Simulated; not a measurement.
# Ba2Hg2GeSe8, PBE: a self-consistent calculation at fixed positions

Program: an electronic-structure code (development build), plane waves with its own PAW datasets. The cell is a crystal's, with a point defect. It was generated, and needn't be a real material.

## Input

Lengths are in Å, energies in eV and positions fractional. Keys for the starting density, mixing and convergence are left out.

```yaml
crystal:
  lattice:
    - [-10.891654, 0.002154, 0.011879]
    - [-0.002472, -5.343553, 3.242833]
    - [-0.004583, 5.343798, 3.243237]
  atoms:
    - { symbol: Ba, position: [0.9865, 0.983942, 0.971471] }
    - { symbol: Ba, position: [0.494822, 0.012833, 0.034893] }
    - { symbol: Hg, position: [0.74655, 0.598499, 0.247185] }
    - { symbol: Hg, position: [0.247927, 0.247896, 0.561998] }
    - { symbol: Ge, position: [0.252586, 0.686847, 0.248939] }
    - { symbol: Se, position: [0.410015, 0.914512, 0.42524] }
    - { symbol: Se, position: [0.594716, 0.429099, 0.901083] }
    - { symbol: Se, position: [0.088623, 0.9401, 0.463426] }
    - { symbol: Se, position: [0.92079, 0.518323, 0.974904] }
    - { symbol: Se, position: [0.748751, 0.884907, 0.684394] }
    - { symbol: Se, position: [0.274459, 0.703718, 0.883784] }
    - { symbol: Se, position: [0.732763, 0.195287, 0.266848] }
    - { symbol: Se, position: [0.238263, 0.314887, 0.208511] }
kpoints:
  mp_grid: { grid: [2, 3, 3], shift: [0.5, 0.0, 0.0] }
magnetization:
  spin_polarized: false
scf:
  occupations: { method: fermi_dirac }
  lower_state_search: "off"
hamiltonian:
  pseudopotentials: { kind: paw }
  xc: pbe
basis:
  ecutwfc: 420
```

## Result

- Free energy: -87577.9957 eV per cell, -6736.7689 eV per atom (its zero depends on the PAW datasets)
- Energy extrapolated to zero smearing: -87577.8467 eV per cell
- Valence electrons: 202
- k-points at the start of the run: 9
- Spin: not polarised

Electrons near each atom are the smooth valence density's integral over a sphere (radii in Å: Ba 1.40, Hg 1.40, Ge 1.40, Se 1.40). The spheres may overlap, only waves up to 11 Å⁻¹ are summed, and the values aren't ionic charges.

| Atom | Electrons |
|---|---|
| Ba 1 | 7.40 |
| Ba 2 | 7.44 |
| Hg 3 | 18.78 |
| Hg 4 | 18.82 |
| Ge 5 | 13.49 |
| Se 6 | 15.29 |
| Se 7 | 14.81 |
| Se 8 | 15.13 |
| Se 9 | 14.94 |
| Se 10 | 14.86 |
| Se 11 | 15.10 |
| Se 12 | 14.90 |
| Se 13 | 15.28 |

Long-wave Fourier components of the smooth valence density, as its integral over the cell times exp(-iG·r), in electrons:

| h k l | d, Å | Re | Im |
|---|---|---|---|
| 1 0 0 | 10.892 | -2.58 | -13.2 |
| 0 0 1 | 5.545 | 4.30 | -27.5 |
| 0 1 0 | 5.545 | -0.40 | 8.75 |
| 2 0 0 | 5.446 | -62.6 | -1.35 |
| 0 1 -1 | 5.344 | -35.7 | -2.18 |
| 1 0 1 | 4.946 | -2.49 | 21.5 |
| 1 1 0 | 4.944 | -3.01 | -7.52 |
| 1 -1 0 | 4.938 | 1.13 | -14.6 |
| 1 0 -1 | 4.937 | 3.22 | 21.4 |
| 1 -1 1 | 4.798 | -31.4 | 11.9 |
| 1 1 -1 | 4.797 | 28.3 | 4.99 |
| 2 0 1 | 3.889 | 18.5 | 30.6 |
| 2 1 0 | 3.889 | 3.58 | 2.63 |
| 2 -1 0 | 3.882 | 35.6 | -3.61 |

This state isn't known to be the ground state.
